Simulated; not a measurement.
# TiS2, a composed functional: a self-consistent calculation at fixed positions

Program: an electronic-structure code (development build), plane waves with its own PAW datasets. The cell is a known structure type with other elements put in, at an estimated volume. It was generated, and needn't be a real material.

## Input

Lengths are in Å, energies in eV and positions fractional. Keys for the starting density, mixing and convergence are left out.

```yaml
crystal:
  lattice:
    - [3.391939, 0.0, 0.0]
    - [-1.69597, 2.937508, 0.0]
    - [0.0, 0.0, 5.75564]
  atoms:
    - { symbol: Ti, position: [0.0, 0.0, 0.0], spin: 1.0 }
    - { symbol: S, position: [0.3333, 0.6667, 0.25] }
    - { symbol: S, position: [0.6667, 0.3333, 0.75] }
kpoints:
  mp_grid: { grid: [4, 4, 2], shift: [0, 0, 0] }
magnetization:
  spin_polarized: true
scf:
  occupations: { method: gaussian, width: 0.0861 }
hamiltonian:
  pseudopotentials: { kind: paw }
  xc:
    exchange: pbe
    correlation: pbe
    exx: { coeff: 0.427, omega: 0.25 }
basis:
  ecutwfc: 420
```

## Result

The hybrid ran on the mesh above. Its free energy and density were then corrected to a 6×6×3 mesh, by adding the change that a PBE run showed between the two meshes.

- Free energy: -4309.0337 eV per cell, -1436.3446 eV per atom (its zero depends on the PAW datasets)
- Valence electrons: 24
- k-points at the start of the run: 14
- Spin: collinear, with every site's spin moment under 0.01 μB

Electrons near each atom are the smooth valence density's integral over a sphere (radii in Å: Ti 1.40, S 1.32). The spheres may overlap, only waves up to 11 Å⁻¹ are summed, and the values aren't ionic charges.

| Atom | Electrons |
|---|---|
| Ti 1 | 10.93 |
| S 2 | 5.43 |
| S 3 | 5.43 |

Long-wave Fourier components of the smooth valence density, as its integral over the cell times exp(-iG·r), in electrons:

| h k l | d, Å | Re | Im |
|---|---|---|---|
| 0 0 1 | 5.756 | 10.0 | 0.00 |
| 0 1 0 | 2.938 | 4.42 | 0.00 |
| 1 0 0 | 2.938 | 4.42 | 0.00 |
| 1 -1 0 | 2.938 | 4.42 | 0.00 |
| 0 0 2 | 2.878 | 1.99 | 0.00 |
| 0 1 1 | 2.616 | 9.71 | 0.00 |
| 0 1 -1 | 2.616 | 2.76 | 0.00 |
| 1 0 1 | 2.616 | 2.76 | 0.00 |
| 1 0 -1 | 2.616 | 9.71 | 0.00 |
| 1 -1 1 | 2.616 | 9.71 | 0.00 |
| 1 -1 -1 | 2.616 | 2.77 | 0.00 |
| 0 1 2 | 2.056 | 5.94 | 0.00 |
| 0 1 -2 | 2.056 | 5.63 | 0.00 |
| 1 0 2 | 2.056 | 5.63 | 0.00 |

This state isn't known to be the ground state.
